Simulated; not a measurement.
# Ge6Ag6Ba3, r2SCAN: a self-consistent calculation at fixed positions

Program: an electronic-structure code (development build), plane waves with its own PAW datasets. The cell is a slab in vacuum. It was generated, and needn't be a real material.

## Input

Lengths are in Å, energies in eV and positions fractional. Keys for the starting density, mixing and convergence are left out.

```yaml
crystal:
  lattice:
    - [4.599038, 0.0, 0.0]
    - [-2.302227, -5.831582, 0.0]
    - [0.0, 0.0, 22.680834]
  atoms:
    - { symbol: Ge, position: [0.680527, 0.396473, 0.092545] }
    - { symbol: Ge, position: [0.897817, 0.717032, 0.278096] }
    - { symbol: Ge, position: [0.999828, 0.029013, 0.490428] }
    - { symbol: Ge, position: [0.437155, 0.969219, 0.13624] }
    - { symbol: Ge, position: [0.606425, 0.270224, 0.326046] }
    - { symbol: Ge, position: [0.874869, 0.596264, 0.513895] }
    - { symbol: Ag, position: [0.310696, 0.572312, 0.067616] }
    - { symbol: Ag, position: [0.479619, 0.959704, 0.255504] }
    - { symbol: Ag, position: [0.588525, 0.259238, 0.437816] }
    - { symbol: Ag, position: [0.870113, 0.76729, 0.158685] }
    - { symbol: Ag, position: [0.053359, 0.082507, 0.351045] }
    - { symbol: Ag, position: [0.191009, 0.460649, 0.535372] }
    - { symbol: Ba, position: [0.025815, 0.061494, 0.035233] }
    - { symbol: Ba, position: [0.180054, 0.362307, 0.207658] }
    - { symbol: Ba, position: [0.336452, 0.647694, 0.386831] }
kpoints:
  mp_grid: { grid: [4, 3, 1], shift: [0.0, 0.5, 0.0] }
magnetization:
  spin_polarized: false
scf:
  occupations: { method: fermi_dirac, width: 0.0584 }
  lower_state_search: "off"
hamiltonian:
  pseudopotentials: { kind: paw }
  xc: r2scan
basis:
  ecutwfc: 500
```

## Result

- Free energy: -89333.4950 eV per cell, -5955.5663 eV per atom (its zero depends on the PAW datasets)
- Energy extrapolated to zero smearing: -89333.4516 eV per cell
- Valence electrons: 228
- k-points at the start of the run: 7
- Spin: not polarised

Electrons near each atom are the smooth valence density's integral over a sphere (radii in Å: Ge 1.40, Ag 1.40, Ba 1.40). The spheres may overlap, only waves up to 11 Å⁻¹ are summed, and the values aren't ionic charges.

| Atom | Electrons |
|---|---|
| Ge 1 | 13.03 |
| Ge 2 | 12.87 |
| Ge 3 | 12.63 |
| Ge 4 | 12.97 |
| Ge 5 | 13.08 |
| Ge 6 | 13.51 |
| Ag 7 | 18.17 |
| Ag 8 | 18.21 |
| Ag 9 | 18.11 |
| Ag 10 | 18.21 |
| Ag 11 | 18.16 |
| Ag 12 | 18.41 |
| Ba 13 | 7.40 |
| Ba 14 | 7.38 |
| Ba 15 | 7.38 |

Long-wave Fourier components of the smooth valence density, as its integral over the cell times exp(-iG·r), in electrons:

| h k l | d, Å | Re | Im |
|---|---|---|---|
| 0 0 1 | 22.681 | -31.4 | -122 |
| 0 0 2 | 11.340 | 21.8 | -17.3 |
| 0 0 3 | 7.560 | -28.7 | -25.4 |
| 0 1 0 | 5.832 | -2.03 | -3.77 |
| 0 0 4 | 5.670 | 9.83 | -36.3 |
| 0 1 1 | 5.648 | 6.67 | 3.48 |
| 0 1 -1 | 5.648 | -3.09 | 47.9 |
| 0 1 2 | 5.186 | -5.90 | 5.07 |
| 0 1 -2 | 5.186 | -68.7 | -42.7 |
| 0 1 3 | 4.617 | -6.78 | -9.65 |
| 0 1 -3 | 4.617 | 33.5 | -26.4 |
| 0 0 5 | 4.536 | -48.4 | 7.36 |
| 1 -1 0 | 4.279 | 1.74 | -19.0 |
| 1 0 0 | 4.278 | 5.71 | 1.18 |

This state isn't known to be the ground state.
